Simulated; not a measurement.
# Cl6Br2SbPt3, PBE: a self-consistent calculation at fixed positions

Program: an electronic-structure code (development build), plane waves with its own PAW datasets. The cell is a slab in vacuum. It was generated, and needn't be a real material.

## Input

Lengths are in Å, energies in eV and positions fractional. Keys for the starting density, mixing and convergence are left out.

```yaml
crystal:
  lattice:
    - [6.683261, 0.0, 0.0]
    - [-0.062299, 6.911114, 0.0]
    - [0.0, 0.0, 18.041297]
  atoms:
    - { symbol: Cl, position: [0.797223, 0.480734, 0.169155] }
    - { symbol: Cl, position: [0.321396, 0.56628, 0.023553] }
    - { symbol: Cl, position: [0.354993, 0.538612, 0.218563] }
    - { symbol: Cl, position: [0.948972, 0.575849, 0.325886] }
    - { symbol: Br, position: [0.303815, 0.933439, 0.094213] }
    - { symbol: Br, position: [0.81395, 0.117082, 0.097702] }
    - { symbol: Sb, position: [0.657629, 0.558672, 0.273001] }
    - { symbol: Pt, position: [0.314339, 0.205158, 0.152179] }
    - { symbol: Pt, position: [0.788565, 0.841552, 0.045268] }
    - { symbol: Pt, position: [0.151619, 0.060238, 0.269106] }
    - { symbol: Cl, position: [0.641471, 0.269746, 0.305546] }
    - { symbol: Cl, position: [0.665326, 0.851714, 0.238579] }
kpoints:
  mp_grid: { grid: [3, 3, 1], shift: [0.0, 0.0, 0.0] }
magnetization:
  spin_polarized: false
scf:
  occupations: { method: fermi_dirac }
  lower_state_search: "off"
hamiltonian:
  pseudopotentials: { kind: paw }
  xc: pbe
basis:
  ecutwfc: 420
```

## Result

- Free energy: -56088.1813 eV per cell, -4674.0151 eV per atom (its zero depends on the PAW datasets)
- Energy extrapolated to zero smearing: -56087.9350 eV per cell
- Valence electrons: 125
- k-points at the start of the run: 5
- Spin: not polarised

Electrons near each atom are the smooth valence density's integral over a sphere (radii in Å: Cl 1.28, Br 1.40, Sb 1.40, Pt 1.40). The spheres may overlap, only waves up to 11 Å⁻¹ are summed, and the values aren't ionic charges.

| Atom | Electrons |
|---|---|
| Cl 1 | 6.40 |
| Cl 2 | 6.05 |
| Cl 3 | 6.31 |
| Cl 4 | 6.35 |
| Br 5 | 6.28 |
| Br 6 | 6.34 |
| Sb 7 | 14.16 |
| Pt 8 | 16.96 |
| Pt 9 | 16.86 |
| Pt 10 | 16.61 |
| Cl 11 | 6.42 |
| Cl 12 | 6.38 |

Long-wave Fourier components of the smooth valence density, as its integral over the cell times exp(-iG·r), in electrons:

| h k l | d, Å | Re | Im |
|---|---|---|---|
| 0 0 1 | 18.041 | 40.9 | -92.3 |
| 0 0 2 | 9.021 | -34.8 | -30.3 |
| 0 1 0 | 6.911 | 5.64 | -0.03 |
| 1 0 0 | 6.683 | -5.57 | 5.59 |
| 0 1 1 | 6.454 | 3.88 | 5.63 |
| 0 1 -1 | 6.454 | 20.2 | 7.06 |
| 1 0 1 | 6.267 | -2.98 | 5.88 |
| 1 0 -1 | 6.267 | -4.72 | -4.98 |
| 0 0 3 | 6.014 | 9.16 | 11.6 |
| 0 1 2 | 5.486 | 3.70 | 2.92 |
| 0 1 -2 | 5.486 | 14.2 | 29.3 |
| 1 0 2 | 5.370 | -2.08 | 12.9 |
| 1 0 -2 | 5.370 | 12.5 | -0.48 |
| 1 -1 0 | 4.826 | 36.5 | -15.4 |

This state isn't known to be the ground state.
